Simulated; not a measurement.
# TaF4, r2SCAN: a self-consistent calculation at fixed positions

Program: an electronic-structure code (development build), plane waves with its own PAW datasets. The system is an isolated atom, molecule or cluster in a periodic box.

## Input

Lengths are in Å, energies in eV and positions fractional. Keys for the starting density, mixing and convergence are left out.

```yaml
crystal:
  lattice:
    - [10.847258, 0.0, 0.0]
    - [0.0, 10.847258, 0.0]
    - [0.0, 0.0, 10.847258]
  atoms:
    - { symbol: Ta, position: [0.5, 0.5, 0.5], spin: 0.2 }
    - { symbol: F, position: [0.624749466, 0.624749466, 0.624749466], spin: 0.2 }
    - { symbol: F, position: [0.624749466, 0.375250534, 0.375250534], spin: 0.2 }
    - { symbol: F, position: [0.375250534, 0.624749466, 0.375250534], spin: 0.2 }
    - { symbol: F, position: [0.375250534, 0.375250534, 0.624749466], spin: 0.2 }
kpoints:
  mp_grid: { grid: [1, 1, 1], shift: [0.0, 0.0, 0.0] }
magnetization:
  spin_polarized: true
scf:
  occupations: { method: fermi_dirac }
hamiltonian:
  pseudopotentials: { kind: paw }
  xc: r2scan
basis:
  ecutwfc: 500
```

## Result

- Free energy: -13178.2928 eV per cell, -2635.6586 eV per atom (its zero depends on the PAW datasets)
- Energy extrapolated to zero smearing: -13178.2664 eV per cell
- Valence electrons: 41
- k-points at the start of the run: 1 (the crystal's symmetry wasn't imposed)
- Spin: collinear
- Total spin moment of the cell: about 1.0 μB

Electrons near each atom are the smooth valence density's integral over a sphere (radii in Å: Ta 1.40, F 0.96). The spheres may overlap, only waves up to 11 Å⁻¹ are summed, and the values aren't ionic charges. The spin moments are the program's own, from other spheres that don't overlap.

| Atom | Electrons | Spin moment, μB |
|---|---|---|
| Ta 1 | 10.24 | 0.66 |
| F 2 | 6.56 | -0.02 |
| F 3 | 6.56 | -0.02 |
| F 4 | 6.56 | -0.02 |
| F 5 | 6.56 | -0.02 |

Long-wave Fourier components of the smooth valence density, as its integral over the cell times exp(-iG·r), in electrons:

| h k l | d, Å | Re | Im |
|---|---|---|---|
| 0 0 1 | 10.847 | -31.3 | 0.00 |
| 0 1 0 | 10.847 | -31.3 | 0.00 |
| 1 0 0 | 10.847 | -31.3 | 0.00 |
| 0 1 1 | 7.670 | 24.5 | 0.00 |
| 0 1 -1 | 7.670 | 24.5 | 0.00 |
| 1 0 1 | 7.670 | 24.5 | 0.00 |
| 1 0 -1 | 7.670 | 24.5 | 0.00 |
| 1 1 0 | 7.670 | 24.5 | 0.00 |
| 1 -1 0 | 7.670 | 24.5 | 0.00 |
| 1 1 1 | 6.263 | -19.6 | -9.63 |
| 1 1 -1 | 6.263 | -19.6 | 9.63 |
| 1 -1 1 | 6.263 | -19.6 | 9.63 |
| 1 -1 -1 | 6.263 | -19.6 | -9.63 |
| 0 0 2 | 5.424 | 9.58 | 0.00 |

This state isn't known to be the ground state.
